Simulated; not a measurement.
# Rb2CrCl4, revPBE with spin-orbit coupling: a self-consistent calculation at fixed positions

Program: an electronic-structure code (development build), plane waves with its own PAW datasets. The cell is strained, with displaced atoms. It was generated, and needn't be a real material.

## Input

Lengths are in Å, energies in eV and positions fractional. Keys for the starting density, mixing and convergence are left out.

```yaml
crystal:
  lattice:
    - [-0.010973, 5.135515, -0.011698]
    - [5.142249, -0.010973, 0.016086]
    - [2.540972, 2.580209, -7.938104]
  atoms:
    - { symbol: Rb, position: [0.372586, 0.352517, 0.277088] }
    - { symbol: Rb, position: [0.622301, 0.640782, 0.724206] }
    - { symbol: Cr, position: [0.996452, 0.004837, 0.005058], spin: 3, spin_axis: [-0.72788, -0.53834, -0.42471] }
    - { symbol: Cl, position: [0.63562, 0.144514, 0.700136] }
    - { symbol: Cl, position: [0.140874, 0.649668, 0.693053] }
    - { symbol: Cl, position: [0.348072, 0.856512, 0.2961] }
    - { symbol: Cl, position: [0.851653, 0.33683, 0.303013] }
kpoints:
  mp_grid: { grid: [4, 4, 3], shift: [0.5, 0.0, 0.0] }
magnetization:
  noncollinear: true
  spin_orbit: true
scf:
  occupations: { method: fermi_dirac }
hamiltonian:
  pseudopotentials: { kind: paw_fr }
  xc: revpbe
basis:
  ecutwfc: 420
```

## Result

- Free energy: -14255.7314 eV per cell, -2036.5331 eV per atom (its zero depends on the PAW datasets)
- Energy extrapolated to zero smearing: -14255.6126 eV per cell
- Valence electrons: 60
- k-points at the start of the run: 48
- Spin: spinor wavefunctions
- Total spin moment of the cell: about (-4.0, -1.4, -1.2) μB

Electrons near each atom are the smooth valence density's integral over a sphere (radii in Å: Rb 1.40, Cr 1.40, Cl 1.28). The spheres may overlap, only waves up to 11 Å⁻¹ are summed, and the values aren't ionic charges. The spin moments are the program's own, under a smooth weight round each atom that overlaps its neighbours', so an atom can show some of a neighbour's spin and they needn't add up to the total.

| Atom | Electrons | Spin moment (x, y, z), μB |
|---|---|---|
| Rb 1 | 7.75 | 0.01, 0.01, 0.00 |
| Rb 2 | 7.74 | 0.01, 0.01, 0.00 |
| Cr 3 | 12.48 | -3.53, -1.21, -1.01 |
| Cl 4 | 6.25 | 0.05, 0.02, 0.01 |
| Cl 5 | 6.27 | 0.05, 0.02, 0.01 |
| Cl 6 | 6.25 | 0.05, 0.02, 0.01 |
| Cl 7 | 6.27 | 0.04, 0.01, 0.01 |

Long-wave Fourier components of the smooth valence density, as its integral over the cell times exp(-iG·r), in electrons:

| h k l | d, Å | Re | Im |
|---|---|---|---|
| 0 0 1 | 7.940 | 1.97 | -0.49 |
| 0 1 0 | 4.901 | 4.31 | -0.81 |
| 1 0 1 | 4.893 | 3.79 | -0.38 |
| 0 1 1 | 4.883 | 2.58 | -1.18 |
| 1 0 0 | 4.880 | 2.47 | -0.09 |
| 0 0 2 | 3.970 | -15.6 | -0.99 |
| 0 1 -1 | 3.700 | 20.1 | 0.64 |
| 1 0 2 | 3.694 | 19.7 | -0.14 |
| 1 0 -1 | 3.678 | 18.8 | 0.97 |
| 0 1 2 | 3.677 | 19.2 | -0.47 |
| 1 -1 0 | 3.641 | 2.72 | 0.19 |
| 1 1 1 | 3.626 | 2.82 | -1.32 |
| 1 -1 1 | 3.320 | 12.9 | 0.36 |
| 1 -1 -1 | 3.300 | 13.9 | 0.87 |

This state isn't known to be the ground state.
